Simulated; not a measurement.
# Sn2H6, PBE: a self-consistent calculation at fixed positions

Program: an electronic-structure code (development build), plane waves with its own PAW datasets. The cell is a known structure type with other elements put in, at an estimated volume. It was generated, and needn't be a real material.

## Input

Lengths are in Å, energies in eV and positions fractional. Keys for the starting density, mixing and convergence are left out.

```yaml
crystal:
  lattice:
    - [2.487241, 4.30802, 0.0]
    - [-2.487241, 4.30802, 0.0]
    - [0.0, -2.872013, 4.398995]
  atoms:
    - { symbol: Sn, position: [0.0, 0.0, 0.0] }
    - { symbol: Sn, position: [0.5, 0.5, 0.5] }
    - { symbol: H, position: [0.878, 0.622, 0.75] }
    - { symbol: H, position: [0.25, 0.878, 0.75] }
    - { symbol: H, position: [0.622, 0.25, 0.75] }
    - { symbol: H, position: [0.122, 0.378, 0.25] }
    - { symbol: H, position: [0.75, 0.122, 0.25] }
    - { symbol: H, position: [0.378, 0.75, 0.25] }
kpoints:
  mp_grid: { grid: [5, 5, 4], shift: [0.0, 0.0, 0.0] }
magnetization:
  spin_polarized: false
scf:
  occupations: { method: fermi_dirac, width: 0.0351 }
  lower_state_search: "off"
hamiltonian:
  pseudopotentials: { kind: paw }
  xc: pbe
basis:
  ecutwfc: 420
```

## Result

- Free energy: -12140.1679 eV per cell, -1517.5210 eV per atom (its zero depends on the PAW datasets)
- Energy extrapolated to zero smearing: -12140.1649 eV per cell
- Valence electrons: 34
- k-points at the start of the run: 33
- Spin: not polarised

Electrons near each atom are the smooth valence density's integral over a sphere (radii in Å: Sn 1.40, H 0.66). The spheres may overlap, only waves up to 11 Å⁻¹ are summed, and the values aren't ionic charges.

| Atom | Electrons |
|---|---|
| Sn 1 | 12.42 |
| Sn 2 | 12.42 |
| H 3 | 0.67 |
| H 4 | 0.67 |
| H 5 | 0.67 |
| H 6 | 0.67 |
| H 7 | 0.67 |
| H 8 | 0.67 |

Long-wave Fourier components of the smooth valence density, as its integral over the cell times exp(-iG·r), in electrons:

| h k l | d, Å | Re | Im |
|---|---|---|---|
| 0 1 -1 | 3.607 | 19.3 | 0.00 |
| 1 1 0 | 3.607 | 19.3 | 0.00 |
| 1 0 -1 | 3.607 | 19.3 | 0.00 |
| 0 1 1 | 2.619 | 13.9 | 0.00 |
| 1 1 -2 | 2.619 | 13.9 | 0.00 |
| 1 0 1 | 2.619 | 13.9 | 0.00 |
| 1 2 -1 | 2.487 | 11.9 | 0.00 |
| 2 1 -1 | 2.487 | 11.9 | 0.00 |
| 1 -1 0 | 2.487 | 11.9 | 0.00 |
| 0 0 2 | 2.200 | 8.70 | 0.00 |
| 1 2 0 | 2.165 | 2.54 | 0.00 |
| 1 2 -2 | 2.165 | -2.54 | 0.00 |
| 1 -1 1 | 2.165 | 2.53 | 0.00 |
| 1 -1 -1 | 2.165 | -2.53 | 0.00 |

This state isn't known to be the ground state.
